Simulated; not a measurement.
# Zr2O8Ge2, PBE: a self-consistent calculation at fixed positions

Program: an electronic-structure code (development build), plane waves with its own PAW datasets. The cell is disordered. It was generated, and needn't be a real material.

## Input

Lengths are in Å, energies in eV and positions fractional. Keys for the starting density, mixing and convergence are left out.

```yaml
crystal:
  lattice:
    - [4.414983, 0.272908, 0.176827]
    - [0.340824, 5.632438, -0.396616]
    - [-1.139583, -0.096712, 5.202928]
  atoms:
    - { symbol: Zr, position: [0.206716, 0.100494, 0.841307] }
    - { symbol: Zr, position: [0.55579, 0.355715, 0.499594] }
    - { symbol: O, position: [0.992269, 0.52039, 0.813652] }
    - { symbol: O, position: [0.173526, 0.747132, 0.06586] }
    - { symbol: O, position: [0.147578, 0.457888, 0.137617] }
    - { symbol: O, position: [0.706756, 0.796496, 0.178563] }
    - { symbol: O, position: [0.240922, 0.677872, 0.69747] }
    - { symbol: O, position: [0.7822, 0.903994, 0.540397] }
    - { symbol: O, position: [0.378165, 0.797003, 0.384841] }
    - { symbol: O, position: [0.021835, 0.68393, 0.392937] }
    - { symbol: Ge, position: [0.050164, 0.090034, 0.314346] }
    - { symbol: Ge, position: [0.671789, 0.443097, 0.027818] }
kpoints:
  mp_grid: { grid: [4, 3, 4], shift: [0.5, 0.0, 0.5] }
magnetization:
  spin_polarized: false
scf:
  occupations: { method: fermi_dirac }
  lower_state_search: "off"
hamiltonian:
  pseudopotentials: { kind: paw }
  xc: pbe
basis:
  ecutwfc: 420
```

## Result

- Free energy: -21469.2513 eV per cell, -1789.1043 eV per atom (its zero depends on the PAW datasets)
- Energy extrapolated to zero smearing: -21469.1362 eV per cell
- Valence electrons: 100
- k-points at the start of the run: 24
- Spin: not polarised

Electrons near each atom are the smooth valence density's integral over a sphere (radii in Å: Zr 1.40, O 0.95, Ge 1.40). The spheres may overlap, only waves up to 11 Å⁻¹ are summed, and the values aren't ionic charges.

| Atom | Electrons |
|---|---|
| Zr 1 | 9.92 |
| Zr 2 | 9.96 |
| O 3 | 5.56 |
| O 4 | 5.49 |
| O 5 | 5.61 |
| O 6 | 5.50 |
| O 7 | 5.51 |
| O 8 | 5.48 |
| O 9 | 5.45 |
| O 10 | 5.48 |
| Ge 11 | 13.17 |
| Ge 12 | 13.16 |

Long-wave Fourier components of the smooth valence density, as the integral over the cell of the density times exp(-iG·r), in electrons:

| h k l | d, Å | Re | Im |
|---|---|---|---|
| 0 1 0 | 5.598 | -7.00 | 4.23 |
| 0 0 1 | 5.228 | 0.64 | -12.1 |
| 1 0 0 | 4.335 | 11.8 | -6.18 |
| 0 1 -1 | 3.984 | -16.3 | 1.44 |
| 0 1 1 | 3.676 | -9.74 | -7.47 |
| 1 0 -1 | 3.647 | -2.48 | 4.43 |
| 1 1 0 | 3.613 | 12.1 | -5.30 |
| 1 1 -1 | 3.278 | -0.47 | -5.90 |
| 1 -1 0 | 3.268 | 4.77 | -10.3 |
| 1 0 1 | 3.095 | 4.93 | -3.66 |
| 1 -1 -1 | 2.873 | -8.71 | 1.00 |
| 0 2 0 | 2.799 | 3.80 | 1.06 |
| 1 1 1 | 2.739 | -6.95 | -14.2 |
| 1 -1 1 | 2.679 | 1.75 | -15.2 |

This state isn't known to be the ground state.
